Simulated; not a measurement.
# CdO, a composed functional: a self-consistent calculation at fixed positions

Program: an electronic-structure code (development build), plane waves with its own PAW datasets. The cell is a known structure type with other elements put in, then strained and with its atoms displaced. It was generated, and needn't be a real material.

## Input

Lengths are in Å, energies in eV and positions fractional. Keys for the starting density, mixing and convergence are left out.

```yaml
crystal:
  lattice:
    - [0.032125, 2.286097, 2.352092]
    - [2.282164, -0.00795, 2.392167]
    - [2.271073, 2.315082, 0.003141]
  atoms:
    - { symbol: Cd, position: [0.031854, 0.035505, 0.931545] }
    - { symbol: O, position: [0.484989, 0.477234, 0.524978] }
kpoints:
  mp_grid: { grid: [7, 7, 7], shift: [0.5, 0.0, 0.0] }
magnetization:
  spin_polarized: false
scf:
  occupations: { method: fermi_dirac, width: 0.1379 }
  lower_state_search: "off"
hamiltonian:
  pseudopotentials: { kind: paw }
  xc: { exchange: rpbe, correlation: lyp }
basis:
  ecutwfc: 420
```

## Result

- Free energy: -8828.4793 eV per cell, -4414.2396 eV per atom (its zero depends on the PAW datasets)
- Energy extrapolated to zero smearing: -8828.4771 eV per cell
- Valence electrons: 26
- k-points at the start of the run: 172
- Spin: not polarised

Electrons near each atom are the smooth valence density's integral over a sphere (radii in Å: Cd 1.40, O 0.95). The spheres may overlap, only waves up to 11 Å⁻¹ are summed, and the values aren't ionic charges.

| Atom | Electrons |
|---|---|
| Cd 1 | 18.89 |
| O 2 | 5.69 |

Long-wave Fourier components of the smooth valence density, as its integral over the cell times exp(-iG·r), in electrons:

| h k l | d, Å | Re | Im |
|---|---|---|---|
| 0 1 0 | 2.690 | 8.02 | -3.35 |
| 1 1 1 | 2.679 | 8.27 | -0.25 |
| 0 0 1 | 2.673 | 7.17 | 5.82 |
| 1 0 0 | 2.629 | 7.92 | -2.82 |
| 1 1 0 | 2.370 | 13.9 | -3.74 |
| 1 0 1 | 2.304 | 14.2 | 2.26 |
| 0 1 1 | 2.260 | 14.0 | 2.16 |
| 0 1 -1 | 1.665 | 7.81 | -3.70 |
| 1 2 1 | 1.651 | 9.03 | -1.03 |
| 2 1 1 | 1.639 | 8.95 | -0.96 |
| 1 1 2 | 1.621 | 8.29 | 2.73 |
| 1 0 -1 | 1.621 | 7.55 | -3.50 |
| 1 -1 0 | 1.606 | 8.78 | 0.05 |
| 1 2 0 | 1.432 | 2.81 | -3.82 |

This state isn't known to be the ground state.
